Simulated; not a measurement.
# Sn8Ru2Li2, r2SCAN with spin-orbit coupling: a self-consistent calculation at fixed positions

Program: an electronic-structure code (development build), plane waves with its own PAW datasets. The cell matches entry 1536686 of the Crystallography Open Database, at 0.973 times its volume per atom.

## Input

Lengths are in Å, energies in eV and positions fractional. Keys for the starting density, mixing and convergence are left out.

```yaml
crystal:
  lattice:
    - [0.0, 6.5665, 0.0]
    - [6.5665, 0.0, 0.0]
    - [3.28325, 3.28325, -5.534665]
  atoms:
    - { symbol: Sn, position: [0.70283, 0.52337, 0.2738] }
    - { symbol: Sn, position: [0.52337, 0.02337, 0.2738] }
    - { symbol: Sn, position: [0.02337, 0.20283, 0.2738] }
    - { symbol: Sn, position: [0.20283, 0.70283, 0.2738] }
    - { symbol: Sn, position: [0.79717, 0.29717, 0.7262] }
    - { symbol: Sn, position: [0.97663, 0.79717, 0.7262] }
    - { symbol: Sn, position: [0.47663, 0.97663, 0.7262] }
    - { symbol: Sn, position: [0.29717, 0.47663, 0.7262] }
    - { symbol: Ru, position: [0.25, 0.25, 0.5] }
    - { symbol: Ru, position: [0.75, 0.75, 0.5] }
    - { symbol: Li, position: [0.0, 0.0, 0.0] }
    - { symbol: Li, position: [0.5, 0.5, 0.0] }
kpoints:
  mp_grid: { grid: [3, 3, 3], shift: [0.0, 0.0, 0.5] }
magnetization:
  noncollinear: true
  spin_orbit: true
scf:
  occupations: { method: fermi_dirac }
hamiltonian:
  pseudopotentials: { kind: paw_fr }
  xc: r2scan
basis:
  ecutwfc: 500
```

## Result

- Free energy: -60408.7735 eV per cell, -5034.0645 eV per atom (its zero depends on the PAW datasets)
- Energy extrapolated to zero smearing: -60408.6838 eV per cell
- Valence electrons: 150
- k-points at the start of the run: 6
- Spin: spinor wavefunctions, with every site's spin moment under 0.01 μB

Electrons near each atom are the smooth valence density's integral over a sphere (radii in Å: Sn 1.40, Ru 1.40, Li 1.40). The spheres may overlap, only waves up to 11 Å⁻¹ are summed, and the values aren't ionic charges.

| Atom | Electrons |
|---|---|
| Sn 1 | 12.33 |
| Sn 2 | 12.33 |
| Sn 3 | 12.33 |
| Sn 4 | 12.33 |
| Sn 5 | 12.33 |
| Sn 6 | 12.33 |
| Sn 7 | 12.33 |
| Sn 8 | 12.33 |
| Ru 9 | 15.29 |
| Ru 10 | 15.29 |
| Li 11 | 2.91 |
| Li 12 | 2.91 |

Long-wave Fourier components of the smooth valence density, as its integral over the cell times exp(-iG·r), in electrons:

| h k l | d, Å | Re | Im |
|---|---|---|---|
| 0 0 1 | 5.535 | -36.3 | 0.00 |
| 1 1 1 | 4.643 | 5.70 | 0.00 |
| 1 -1 0 | 4.643 | 5.70 | 0.00 |
| 1 1 0 | 3.557 | -15.0 | 0.00 |
| 1 1 2 | 3.557 | -15.0 | 0.00 |
| 1 -1 1 | 3.557 | -15.0 | 0.00 |
| 1 -1 -1 | 3.557 | -15.0 | 0.00 |
| 0 2 1 | 3.283 | -5.01 | 0.00 |
| 2 0 1 | 3.283 | -5.01 | 0.00 |
| 1 2 1 | 2.838 | 31.0 | 0.00 |
| 1 2 2 | 2.838 | 31.0 | 0.00 |
| 1 -2 0 | 2.838 | -31.0 | 0.00 |
| 1 -2 -1 | 2.838 | -31.0 | 0.00 |
| 2 1 1 | 2.838 | -31.0 | 0.00 |

This state isn't known to be the ground state.
